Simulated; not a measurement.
# Se4SnCdCu2, a composed functional: a self-consistent calculation at fixed positions

Program: an electronic-structure code (development build), plane waves with its own PAW datasets. The cell is strained, with displaced atoms. It was generated, and needn't be a real material.

## Input

Lengths are in Å, energies in eV and positions fractional. Keys for the starting density, mixing and convergence are left out.

```yaml
crystal:
  lattice:
    - [-0.028778, 5.756212, -0.015338]
    - [5.632506, -0.028778, -0.050862]
    - [2.851577, 2.878709, -5.593522]
  atoms:
    - { symbol: Se, position: [0.398202, 0.377692, 0.71593] }
    - { symbol: Se, position: [0.671977, 0.13901, 0.245758] }
    - { symbol: Se, position: [0.83906, 0.835545, 0.77954] }
    - { symbol: Se, position: [0.135134, 0.591873, 0.285693] }
    - { symbol: Sn, position: [0.501086, 0.545553, 0.025172] }
    - { symbol: Cd, position: [0.016828, 0.03706, 0.010983] }
    - { symbol: Cu, position: [0.746214, 0.271771, 0.522593] }
    - { symbol: Cu, position: [0.230572, 0.76935, 0.538445] }
kpoints:
  mp_grid: { grid: [4, 4, 3], shift: [0.5, 0.5, 0.0] }
magnetization:
  spin_polarized: false
scf:
  occupations: { method: fermi_dirac, width: 0.0203 }
  lower_state_search: "off"
hamiltonian:
  pseudopotentials: { kind: paw }
  xc:
    exchange: { pbe: { weight: 1.0, kappa: 0.992, mu: 0.182 } }
    correlation: pbe
basis:
  ecutwfc: 420
```

## Result

- Free energy: -49244.6163 eV per cell, -6155.5770 eV per atom (its zero depends on the PAW datasets)
- Energy extrapolated to zero smearing: -49244.6163 eV per cell
- Valence electrons: 136
- k-points at the start of the run: 24
- Spin: not polarised

Electrons near each atom are the smooth valence density's integral over a sphere (radii in Å: Se 1.40, Sn 1.40, Cd 1.40, Cu 1.40). The spheres may overlap, only waves up to 11 Å⁻¹ are summed, and the values aren't ionic charges.

| Atom | Electrons |
|---|---|
| Se 1 | 15.33 |
| Se 2 | 15.30 |
| Se 3 | 15.63 |
| Se 4 | 15.35 |
| Sn 5 | 12.88 |
| Cd 6 | 19.06 |
| Cu 7 | 18.80 |
| Cu 8 | 18.45 |

Long-wave Fourier components of the smooth valence density, as its integral over the cell times exp(-iG·r), in electrons:

| h k l | d, Å | Re | Im |
|---|---|---|---|
| 0 0 1 | 5.560 | -8.47 | 3.43 |
| 1 0 1 | 5.123 | 6.03 | -0.61 |
| 1 0 0 | 5.100 | 6.34 | 3.69 |
| 0 1 1 | 5.061 | 5.58 | 2.02 |
| 0 1 0 | 4.988 | 0.12 | -1.60 |
| 1 -1 0 | 4.046 | -6.03 | 2.36 |
| 1 1 1 | 4.005 | -8.44 | -12.3 |
| 1 -1 -1 | 3.286 | 44.4 | -27.0 |
| 1 1 2 | 3.276 | 44.1 | -68.7 |
| 1 -1 1 | 3.257 | 61.8 | 46.2 |
| 1 1 0 | 3.224 | 50.6 | 34.4 |
| 1 0 2 | 3.124 | 3.19 | 4.07 |
| 0 1 2 | 3.122 | 1.82 | 0.56 |
| 1 0 -1 | 3.108 | 5.13 | 7.65 |

This state isn't known to be the ground state.
